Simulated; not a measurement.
# Pb2Ti2O6, r2SCAN: a self-consistent calculation at fixed positions

Program: an electronic-structure code (development build), plane waves with its own PAW datasets. The cell matches entry 9011191 of the Crystallography Open Database, at 0.967 times its volume per atom.

## Input

Lengths are in Å, energies in eV and positions fractional. Keys for the starting density, mixing and convergence are left out.

```yaml
crystal:
  lattice:
    - [3.85534294, 0.0, 4.12034215]
    - [0.0, 3.85534294, 0.0]
    - [3.85534294, 0.0, -4.12034215]
  atoms:
    - { symbol: Pb, position: [0.0, 0.0, 0.0] }
    - { symbol: Pb, position: [0.5, 0.0, 0.5] }
    - { symbol: Ti, position: [0.0205, 0.5, 0.4795] }
    - { symbol: Ti, position: [0.5205, 0.5, 0.9795] }
    - { symbol: O, position: [0.3074, 0.5, 0.1926] }
    - { symbol: O, position: [0.8074, 0.5, 0.6926] }
    - { symbol: O, position: [0.0604, 0.0, 0.4396] }
    - { symbol: O, position: [0.5604, 0.0, 0.9396] }
    - { symbol: O, position: [0.3104, 0.5, 0.6896] }
    - { symbol: O, position: [0.8104, 0.5, 0.1896] }
kpoints:
  mp_grid: { grid: [3, 5, 3], shift: [0.5, 0.5, 0.5] }
magnetization:
  spin_polarized: true
scf:
  occupations: { method: fermi_dirac, width: 0.1016 }
hamiltonian:
  pseudopotentials: { kind: paw }
  xc: r2scan
basis:
  ecutwfc: 500
```

## Result

- Free energy: -32271.6881 eV per cell, -3227.1688 eV per atom (its zero depends on the PAW datasets)
- Energy extrapolated to zero smearing: -32271.6881 eV per cell
- Valence electrons: 88
- k-points at the start of the run: 12
- Spin: collinear, with every site's spin moment under 0.01 μB

Electrons near each atom are the smooth valence density's integral over a sphere (radii in Å: Pb 1.40, Ti 1.40, O 0.95). The spheres may overlap, only waves up to 11 Å⁻¹ are summed, and the values aren't ionic charges.

| Atom | Electrons |
|---|---|
| Pb 1 | 11.86 |
| Pb 2 | 11.86 |
| Ti 3 | 12.17 |
| Ti 4 | 12.17 |
| O 5 | 5.75 |
| O 6 | 5.75 |
| O 7 | 5.78 |
| O 8 | 5.78 |
| O 9 | 5.77 |
| O 10 | 5.77 |

Long-wave Fourier components of the smooth valence density, as its integral over the cell times exp(-iG·r), in electrons:

| h k l | d, Å | Re | Im |
|---|---|---|---|
| 1 0 -1 | 4.120 | -5.03 | 11.8 |
| 0 1 0 | 3.855 | -8.65 | 0.00 |
| 1 0 1 | 3.855 | -8.65 | 0.00 |
| 0 0 2 | 2.815 | 20.6 | -2.22 |
| 1 1 -1 | 2.815 | 20.6 | 2.22 |
| 1 -1 -1 | 2.815 | 20.6 | 2.22 |
| 2 0 0 | 2.815 | 20.6 | 2.22 |
| 1 1 1 | 2.726 | 18.2 | 0.00 |
| 1 -1 1 | 2.726 | 18.2 | 0.00 |
| 0 1 2 | 2.274 | 15.7 | 11.9 |
| 0 1 -2 | 2.274 | 15.7 | -11.9 |
| 2 1 0 | 2.274 | 15.7 | -11.9 |
| 2 -1 0 | 2.274 | 15.7 | -11.9 |
| 2 0 -2 | 2.060 | 19.1 | -24.0 |

This state isn't known to be the ground state.
